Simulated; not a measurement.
# SmAl2Si2, PBE: a self-consistent calculation at fixed positions

Program: an electronic-structure code (development build), plane waves with its own PAW datasets. The cell is strained, with displaced atoms. It was generated, and needn't be a real material.

## Input

Lengths are in Å, energies in eV and positions fractional. Keys for the starting density, mixing and convergence are left out.

```yaml
crystal:
  lattice:
    - [4.249773, -0.018149, -0.016972]
    - [-2.140603, 3.621636, 0.025678]
    - [-0.027154, 0.031763, 6.634706]
  atoms:
    - { symbol: Sm, position: [0.996579, 0.999354, 0.009323] }
    - { symbol: Al, position: [0.331621, 0.634878, 0.63303] }
    - { symbol: Al, position: [0.669854, 0.332357, 0.36533] }
    - { symbol: Si, position: [0.336369, 0.664324, 0.257888] }
    - { symbol: Si, position: [0.665877, 0.333447, 0.731812] }
kpoints:
  mp_grid: { grid: [5, 5, 3], shift: [0.5, 0.5, 0.0] }
magnetization:
  spin_polarized: false
scf:
  occupations: { method: fermi_dirac }
  lower_state_search: "off"
hamiltonian:
  pseudopotentials: { kind: paw }
  xc: pbe
basis:
  ecutwfc: 420
```

## Result

- Free energy: -10588.5333 eV per cell, -2117.7067 eV per atom (its zero depends on the PAW datasets)
- Energy extrapolated to zero smearing: -10588.1271 eV per cell
- Valence electrons: 30
- k-points at the start of the run: 38
- Spin: not polarised

Electrons near each atom are the smooth valence density's integral over a sphere (radii in Å: Sm 1.40, Al 1.40, Si 1.40). The spheres may overlap, only waves up to 11 Å⁻¹ are summed, and the values aren't ionic charges.

| Atom | Electrons |
|---|---|
| Sm 1 | 13.74 |
| Al 2 | 2.19 |
| Al 3 | 2.22 |
| Si 4 | 3.54 |
| Si 5 | 3.52 |

Long-wave Fourier components of the smooth valence density, as the integral over the cell of the density times exp(-iG·r), in electrons:

| h k l | d, Å | Re | Im |
|---|---|---|---|
| 0 0 1 | 6.634 | 10.3 | -0.84 |
| 1 -1 0 | 3.677 | 7.73 | 0.29 |
| 1 0 0 | 3.649 | 7.51 | 0.24 |
| 0 1 0 | 3.612 | 7.32 | -0.08 |
| 0 0 2 | 3.317 | 6.43 | -1.32 |
| 1 -1 -1 | 3.232 | 8.20 | 0.68 |
| 1 0 -1 | 3.200 | 11.1 | 0.64 |
| 1 -1 1 | 3.200 | 11.1 | -0.26 |
| 1 0 1 | 3.195 | 8.23 | -0.41 |
| 0 1 1 | 3.185 | 11.2 | -0.44 |
| 0 1 -1 | 3.160 | 8.14 | 0.75 |
| 1 -1 -2 | 2.478 | 7.43 | 0.91 |
| 1 0 -2 | 2.457 | 7.34 | 0.93 |
| 0 1 2 | 2.455 | 7.36 | -0.73 |

This state isn't known to be the ground state. Spin polarisation was switched off, and a magnetic state may lie much lower.
